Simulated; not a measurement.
# Si2SmNi2, a composed functional: a self-consistent calculation at fixed positions

Program: an electronic-structure code (development build), plane waves with its own PAW datasets. The cell is a known structure type with other elements put in, then strained and with its atoms displaced. It was generated, and needn't be a real material.

## Input

Lengths are in Å, energies in eV and positions fractional. Keys for the starting density, mixing and convergence are left out.

```yaml
crystal:
  lattice:
    - [0.006018, 3.934707, 0.086065]
    - [4.134702, 0.006018, 0.095356]
    - [1.948106, 1.86002, -5.005971]
  atoms:
    - { symbol: Si, position: [0.380503, 0.42625, 0.234459] }
    - { symbol: Si, position: [0.598776, 0.674899, 0.766304] }
    - { symbol: Sm, position: [0.066313, 0.118819, 0.971818] }
    - { symbol: Ni, position: [0.731409, 0.24589, 0.522202] }
    - { symbol: Ni, position: [0.217037, 0.766937, 0.501258] }
kpoints:
  mp_grid: { grid: [5, 5, 4], shift: [0.0, 0.0, 0.0] }
magnetization:
  spin_polarized: false
scf:
  occupations: { method: fermi_dirac, width: 0.0717 }
  lower_state_search: "off"
hamiltonian:
  pseudopotentials: { kind: paw }
  xc: { exchange: rpw86, correlation: lda }
basis:
  ecutwfc: 420
```

## Result

- Free energy: -21494.3559 eV per cell, -4298.8712 eV per atom (its zero depends on the PAW datasets)
- Energy extrapolated to zero smearing: -21494.2533 eV per cell
- Valence electrons: 60
- k-points at the start of the run: 51
- Spin: not polarised

Electrons near each atom are the smooth valence density's integral over a sphere (radii in Å: Si 1.40, Sm 1.40, Ni 1.38). The spheres may overlap, only waves up to 11 Å⁻¹ are summed, and the values aren't ionic charges.

| Atom | Electrons |
|---|---|
| Si 1 | 3.60 |
| Si 2 | 3.73 |
| Sm 3 | 13.82 |
| Ni 4 | 17.75 |
| Ni 5 | 17.74 |

Long-wave Fourier components of the smooth valence density, as its integral over the cell times exp(-iG·r), in electrons:

| h k l | d, Å | Re | Im |
|---|---|---|---|
| 0 0 1 | 5.089 | -19.4 | 4.60 |
| 0 1 0 | 3.892 | 7.23 | -6.57 |
| 0 1 1 | 3.767 | 6.09 | -4.82 |
| 1 0 0 | 3.723 | 8.01 | -4.24 |
| 1 0 1 | 3.615 | 4.17 | -2.92 |
| 1 1 1 | 2.850 | -20.2 | -8.65 |
| 1 -1 0 | 2.846 | -16.4 | -1.91 |
| 0 1 -1 | 2.684 | 2.21 | -6.63 |
| 1 0 -1 | 2.626 | 7.53 | -4.05 |
| 0 1 2 | 2.563 | 5.79 | -2.75 |
| 1 1 0 | 2.557 | 27.9 | -3.61 |
| 0 0 2 | 2.544 | 29.9 | -1.12 |
| 1 0 2 | 2.515 | 12.2 | -0.36 |
| 1 -1 1 | 2.485 | 30.2 | 6.50 |

A later search on this cell and these settings reached a state 24 meV per atom lower, so the state above isn't the ground state.
